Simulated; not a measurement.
# Rb3KSn2As4, PBE: a self-consistent calculation at fixed positions

Program: an electronic-structure code (development build), plane waves with its own PAW datasets. The cell is a crystal's, with a point defect. It was generated, and needn't be a real material.

## Input

Lengths are in Å, energies in eV and positions fractional. Keys for the starting density, mixing and convergence are left out.

```yaml
crystal:
  lattice:
    - [-0.023197, 0.010438, 7.095673]
    - [7.114736, -3.799449, 3.518885]
    - [7.157171, 3.835516, -3.565579]
  atoms:
    - { symbol: Rb, position: [0.334147, 0.001565, 0.683408] }
    - { symbol: Rb, position: [0.705643, 0.992076, 0.325385] }
    - { symbol: K, position: [0.132552, 0.728094, 0.96512] }
    - { symbol: Rb, position: [0.837403, 0.304393, 0.985921] }
    - { symbol: Sn, position: [0.192484, 0.518374, 0.482618] }
    - { symbol: Sn, position: [0.767661, 0.505154, 0.501896] }
    - { symbol: As, position: [0.278051, 0.808169, 0.403684] }
    - { symbol: As, position: [0.743823, 0.196316, 0.623923] }
    - { symbol: As, position: [0.163147, 0.416154, 0.777839] }
    - { symbol: As, position: [0.828935, 0.582319, 0.20641] }
kpoints:
  mp_grid: { grid: [4, 3, 3], shift: [0.5, 0.0, 0.5] }
magnetization:
  spin_polarized: false
scf:
  occupations: { method: fermi_dirac }
  lower_state_search: "off"
hamiltonian:
  pseudopotentials: { kind: paw }
  xc: pbe
basis:
  ecutwfc: 420
```

## Result

- Free energy: -42815.5872 eV per cell, -4281.5587 eV per atom (its zero depends on the PAW datasets)
- Energy extrapolated to zero smearing: -42815.5802 eV per cell
- Valence electrons: 124
- k-points at the start of the run: 18
- Spin: not polarised

Electrons near each atom are the smooth valence density's integral over a sphere (radii in Å: Rb 1.40, K 1.40, Sn 1.40, As 1.40). The spheres may overlap, only waves up to 11 Å⁻¹ are summed, and the values aren't ionic charges.

| Atom | Electrons |
|---|---|
| Rb 1 | 7.46 |
| Rb 2 | 7.46 |
| K 3 | 7.81 |
| Rb 4 | 7.45 |
| Sn 5 | 12.29 |
| Sn 6 | 12.27 |
| As 7 | 13.89 |
| As 8 | 13.91 |
| As 9 | 14.12 |
| As 10 | 14.08 |

Long-wave Fourier components of the smooth valence density, as its integral over the cell times exp(-iG·r), in electrons:

| h k l | d, Å | Re | Im |
|---|---|---|---|
| 0 1 1 | 7.136 | 31.7 | -1.05 |
| 0 0 1 | 6.753 | -31.2 | 3.49 |
| 0 1 0 | 6.725 | -27.5 | 2.46 |
| 1 0 -1 | 6.370 | -6.06 | 0.74 |
| 1 1 0 | 6.337 | -0.35 | -2.18 |
| 1 0 0 | 5.208 | 18.5 | 2.26 |
| 1 1 -1 | 5.193 | 0.99 | -0.78 |
| 1 0 -2 | 4.215 | -24.8 | -3.50 |
| 1 -1 -1 | 4.210 | 30.6 | 0.93 |
| 1 1 1 | 4.204 | -16.3 | 3.12 |
| 1 2 0 | 4.183 | 28.9 | 0.91 |
| 0 1 2 | 4.048 | -27.6 | 5.70 |
| 0 2 1 | 4.030 | -27.5 | -1.58 |
| 1 -1 -2 | 3.963 | -3.41 | -2.13 |

This state isn't known to be the ground state.
